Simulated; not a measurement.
# Ag3Y3Ge3, a composed functional: a self-consistent calculation at fixed positions

Program: an electronic-structure code (development build), plane waves with its own PAW datasets. The cell is a known structure type with other elements put in, at an estimated volume. It was generated, and needn't be a real material.

## Input

Lengths are in Å, energies in eV and positions fractional. Keys for the starting density, mixing and convergence are left out.

```yaml
crystal:
  lattice:
    - [7.060752, 0.0, 0.0]
    - [-3.530376, 6.114791, 0.0]
    - [0.0, 0.0, 4.086593]
  atoms:
    - { symbol: Ag, position: [0.0, 0.0, 0.0] }
    - { symbol: "Y", position: [0.5867, 0.0, 0.0] }
    - { symbol: "Y", position: [0.4133, 0.4133, 0.0] }
    - { symbol: "Y", position: [0.0, 0.5867, 0.0] }
    - { symbol: Ge, position: [0.2467, 0.0, 0.5] }
    - { symbol: Ge, position: [0.7533, 0.7533, 0.5] }
    - { symbol: Ge, position: [0.0, 0.2467, 0.5] }
    - { symbol: Ag, position: [0.3333, 0.6667, 0.5] }
    - { symbol: Ag, position: [0.6667, 0.3333, 0.5] }
kpoints:
  mp_grid: { grid: [3, 3, 5], shift: [0.0, 0.0, 0.5] }
magnetization:
  spin_polarized: false
scf:
  occupations: { method: fermi_dirac }
  lower_state_search: "off"
hamiltonian:
  pseudopotentials: { kind: paw }
  xc:
    exchange: { pbe: { weight: 1.0, kappa: 0.767, mu: 0.107 } }
    correlation: pbe
basis:
  ecutwfc: 420
```

## Result

- Free energy: -46549.1903 eV per cell, -5172.1323 eV per atom (its zero depends on the PAW datasets)
- Energy extrapolated to zero smearing: -46549.1356 eV per cell
- Valence electrons: 132
- k-points at the start of the run: 12
- Spin: not polarised

Electrons near each atom are the smooth valence density's integral over a sphere (radii in Å: Ag 1.40, Y 1.40, Ge 1.40). The spheres may overlap, only waves up to 11 Å⁻¹ are summed, and the values aren't ionic charges.

| Atom | Electrons |
|---|---|
| Ag 1 | 18.36 |
| Y 2 | 8.95 |
| Y 3 | 8.95 |
| Y 4 | 8.95 |
| Ge 5 | 12.98 |
| Ge 6 | 12.98 |
| Ge 7 | 12.98 |
| Ag 8 | 18.35 |
| Ag 9 | 18.35 |

Long-wave Fourier components of the smooth valence density, as its integral over the cell times exp(-iG·r), in electrons:

| h k l | d, Å | Re | Im |
|---|---|---|---|
| 0 1 0 | 6.115 | 6.76 | 0.00 |
| 1 0 0 | 6.115 | 6.76 | 0.00 |
| 1 -1 0 | 6.115 | 6.74 | 0.00 |
| 0 0 1 | 4.087 | -27.5 | 0.00 |
| 1 1 0 | 3.530 | 24.2 | -8.74 |
| 1 -2 0 | 3.530 | 24.2 | -8.74 |
| 2 -1 0 | 3.530 | 24.2 | 8.74 |
| 0 1 1 | 3.398 | 12.3 | 0.00 |
| 0 1 -1 | 3.398 | 12.3 | 0.00 |
| 1 0 1 | 3.398 | 12.3 | 0.00 |
| 1 0 -1 | 3.398 | 12.3 | 0.00 |
| 1 -1 1 | 3.398 | 12.3 | 0.00 |
| 1 -1 -1 | 3.398 | 12.3 | 0.00 |
| 0 2 0 | 3.057 | 0.37 | 0.00 |

This state isn't known to be the ground state.
